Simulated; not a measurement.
# Ba2S5TeTi2, a composed functional: a self-consistent calculation at fixed positions

Program: an electronic-structure code (development build), plane waves with its own PAW datasets. The cell is a crystal's, with a point defect. It was generated, and needn't be a real material.

## Input

Lengths are in Å, energies in eV and positions fractional. Keys for the starting density, mixing and convergence are left out.

```yaml
crystal:
  lattice:
    - [6.851664, -0.005271, 0.006058]
    - [-3.430396, 5.895873, 0.000464]
    - [0.00518, 0.003449, 5.827442]
  atoms:
    - { symbol: Ba, position: [0.730751, 0.374271, 0.256346] }
    - { symbol: Ba, position: [0.290415, 0.696816, 0.732742] }
    - { symbol: S, position: [0.195425, 0.856311, 0.158928] }
    - { symbol: S, position: [0.36658, 0.199444, 0.7635] }
    - { symbol: S, position: [0.148235, 0.34061, 0.265357] }
    - { symbol: Te, position: [0.803879, 0.16139, 0.703564] }
    - { symbol: S, position: [0.655485, 0.803153, 0.265046] }
    - { symbol: S, position: [0.847986, 0.669837, 0.713384] }
    - { symbol: Ti, position: [0.041751, 0.001538, 0.518093] }
    - { symbol: Ti, position: [0.0123, 0.021425, 0.034381] }
kpoints:
  mp_grid: { grid: [2, 2, 2], shift: [0, 0, 0] }
magnetization:
  spin_polarized: false
scf:
  occupations: { method: fermi_dirac }
hamiltonian:
  pseudopotentials: { kind: paw }
  xc:
    exchange: hjs_pbesol
    correlation: pbesol
    exx: { coeff: 0.325, omega: 0.294 }
basis:
  ecutwfc: 420
```

## Result

The hybrid ran on the mesh above. Its free energy and density were then corrected to a 3×3×3 mesh, by adding the change that a PBEsol run showed between the two meshes.

- Free energy: -28174.3743 eV per cell, -2817.4374 eV per atom (its zero depends on the PAW datasets)
- Valence electrons: 90
- k-points at the start of the run: 8
- Spin: not polarised

Electrons near each atom are the smooth valence density's integral over a sphere (radii in Å: Ba 1.40, S 1.32, Te 1.40, Ti 1.40). The spheres may overlap, only waves up to 11 Å⁻¹ are summed, and the values aren't ionic charges.

| Atom | Electrons |
|---|---|
| Ba 1 | 7.35 |
| Ba 2 | 7.37 |
| S 3 | 5.47 |
| S 4 | 5.33 |
| S 5 | 5.41 |
| Te 6 | 14.33 |
| S 7 | 5.26 |
| S 8 | 5.42 |
| Ti 9 | 11.00 |
| Ti 10 | 11.05 |

Long-wave Fourier components of the smooth valence density, as its integral over the cell times exp(-iG·r), in electrons:

| h k l | d, Å | Re | Im |
|---|---|---|---|
| 1 -1 0 | 5.928 | 7.75 | 2.82 |
| 1 0 0 | 5.920 | 23.3 | 5.61 |
| 0 1 0 | 5.893 | 21.3 | -7.38 |
| 0 0 1 | 5.827 | -4.15 | 7.83 |
| 1 -1 1 | 4.157 | -3.59 | -9.66 |
| 1 0 1 | 4.157 | -4.12 | -3.82 |
| 1 -1 -1 | 4.154 | 5.83 | 5.45 |
| 1 0 -1 | 4.148 | 2.33 | -4.83 |
| 0 1 1 | 4.146 | 4.22 | 7.30 |
| 0 1 -1 | 4.141 | -3.62 | -3.34 |
| 2 -1 0 | 3.426 | 8.17 | -5.07 |
| 1 -2 0 | 3.410 | 8.90 | 0.23 |
| 1 1 0 | 3.406 | 23.4 | -4.20 |
| 2 -2 0 | 2.964 | 5.04 | -9.37 |

This state isn't known to be the ground state.
